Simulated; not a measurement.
# H3La2, r2SCAN: a self-consistent calculation at fixed positions

Program: an electronic-structure code (development build), plane waves with its own PAW datasets. The cell is a crystal's, with a point defect. It was generated, and needn't be a real material.

## Input

Lengths are in Å, energies in eV and positions fractional. Keys for the starting density, mixing and convergence are left out.

```yaml
crystal:
  lattice:
    - [-1.948965, 3.275091, 3.357997]
    - [3.954813, 0.057269, -0.020669]
    - [2.040827, 3.29398, -3.321617]
  atoms:
    - { symbol: H, position: [0.217489, 0.139417, 0.892641] }
    - { symbol: H, position: [0.760951, 0.841565, 0.1337] }
    - { symbol: H, position: [0.399672, 0.816322, 0.732867] }
    - { symbol: La, position: [0.723091, 0.509552, 0.70222] }
    - { symbol: La, position: [0.192193, 0.504018, 0.295787] }
kpoints:
  mp_grid: { grid: [4, 5, 4], shift: [0.0, 0.5, 0.5] }
magnetization:
  spin_polarized: false
scf:
  occupations: { method: cold, width: 0.2344 }
  lower_state_search: "off"
hamiltonian:
  pseudopotentials: { kind: paw }
  xc: r2scan
basis:
  ecutwfc: 500
```

## Result

- Free energy: -12577.7561 eV per cell, -2515.5512 eV per atom (its zero depends on the PAW datasets)
- Energy extrapolated to zero smearing: -12577.7578 eV per cell
- Valence electrons: 25
- k-points at the start of the run: 40
- Spin: not polarised

Electrons near each atom are the smooth valence density's integral over a sphere (radii in Å: H 0.66, La 1.40). The spheres may overlap, only waves up to 11 Å⁻¹ are summed, and the values aren't ionic charges.

| Atom | Electrons |
|---|---|
| H 1 | 0.61 |
| H 2 | 0.59 |
| H 3 | 0.61 |
| La 4 | 8.27 |
| La 5 | 8.26 |

Long-wave Fourier components of the smooth valence density, as its integral over the cell times exp(-iG·r), in electrons:

| h k l | d, Å | Re | Im |
|---|---|---|---|
| 1 0 0 | 4.703 | 0.71 | -0.10 |
| 0 0 1 | 4.649 | -2.78 | 0.69 |
| 0 1 1 | 3.431 | 3.45 | 0.09 |
| 1 -1 -1 | 3.416 | -7.65 | -2.09 |
| 0 1 0 | 3.384 | -8.29 | 1.16 |
| 1 -1 0 | 3.345 | -0.02 | 0.14 |
| 1 0 -1 | 3.329 | 7.11 | 2.77 |
| 1 0 1 | 3.283 | -6.70 | -3.08 |
| 1 -1 -2 | 2.393 | 2.87 | 0.43 |
| 1 1 1 | 2.393 | 5.18 | 1.19 |
| 0 1 2 | 2.389 | 4.98 | -0.80 |
| 1 1 0 | 2.385 | -1.22 | -0.79 |
| 2 -1 -1 | 2.377 | -2.96 | -1.91 |
| 2 0 0 | 2.351 | -4.87 | -1.93 |

This state isn't known to be the ground state.
